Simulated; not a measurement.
# Se4Na6Au2, r2SCAN: a self-consistent calculation at fixed positions

Program: an electronic-structure code (development build), plane waves with its own PAW datasets. The cell is a known structure type with other elements put in, at an estimated volume. It was generated, and needn't be a real material.

## Input

Lengths are in Å, energies in eV and positions fractional. Keys for the starting density, mixing and convergence are left out.

```yaml
crystal:
  lattice:
    - [3.964515, 2.288913, 5.780432]
    - [-3.964515, 2.288913, 5.780432]
    - [0.0, -4.577826, 5.780432]
  atoms:
    - { symbol: Se, position: [0.138, 0.138, 0.138] }
    - { symbol: Se, position: [0.362, 0.362, 0.362] }
    - { symbol: Se, position: [0.862, 0.862, 0.862] }
    - { symbol: Se, position: [0.638, 0.638, 0.638] }
    - { symbol: Na, position: [0.97, 0.53, 0.25] }
    - { symbol: Na, position: [0.25, 0.97, 0.53] }
    - { symbol: Na, position: [0.53, 0.25, 0.97] }
    - { symbol: Na, position: [0.03, 0.47, 0.75] }
    - { symbol: Na, position: [0.75, 0.03, 0.47] }
    - { symbol: Na, position: [0.47, 0.75, 0.03] }
    - { symbol: Au, position: [0.0, 0.0, 0.0] }
    - { symbol: Au, position: [0.5, 0.5, 0.5] }
kpoints:
  mp_grid: { grid: [3, 3, 3], shift: [0.5, 0.5, 0.5] }
magnetization:
  spin_polarized: false
scf:
  occupations: { method: fermi_dirac }
  lower_state_search: "off"
hamiltonian:
  pseudopotentials: { kind: paw }
  xc: r2scan
basis:
  ecutwfc: 500
```

## Result

- Free energy: -57183.5468 eV per cell, -4765.2956 eV per atom (its zero depends on the PAW datasets)
- Energy extrapolated to zero smearing: -57183.5468 eV per cell
- Valence electrons: 156
- k-points at the start of the run: 6
- Spin: not polarised

Electrons near each atom are the smooth valence density's integral over a sphere (radii in Å: Se 1.40, Na 1.40, Au 1.40). The spheres may overlap, only waves up to 11 Å⁻¹ are summed, and the values aren't ionic charges.

| Atom | Electrons |
|---|---|
| Se 1 | 15.17 |
| Se 2 | 15.17 |
| Se 3 | 15.17 |
| Se 4 | 15.17 |
| Na 5 | 8.24 |
| Na 6 | 8.24 |
| Na 7 | 8.24 |
| Na 8 | 8.24 |
| Na 9 | 8.24 |
| Na 10 | 8.24 |
| Au 11 | 17.97 |
| Au 12 | 17.97 |

Long-wave Fourier components of the smooth valence density, as the integral over the cell of the density times exp(-iG·r), in electrons:

| h k l | d, Å | Re | Im |
|---|---|---|---|
| 1 0 1 | 5.383 | 13.3 | 0.00 |
| 1 1 0 | 5.383 | 13.3 | 0.00 |
| 0 1 1 | 5.383 | 13.3 | 0.00 |
| 0 1 -1 | 3.965 | 60.3 | 0.00 |
| 1 -1 0 | 3.965 | 60.3 | 0.00 |
| 1 0 -1 | 3.965 | 60.3 | 0.00 |
| 1 1 2 | 3.666 | -10.5 | 0.00 |
| 1 2 1 | 3.666 | -10.5 | 0.00 |
| 2 1 1 | 3.666 | -10.5 | 0.00 |
| 0 2 1 | 3.269 | -32.1 | 0.00 |
| 1 2 0 | 3.269 | 32.1 | 0.00 |
| 0 1 2 | 3.269 | 32.1 | 0.00 |
| 1 0 2 | 3.269 | -32.1 | 0.00 |
| 2 0 1 | 3.269 | 32.1 | 0.00 |

This state isn't known to be the ground state.
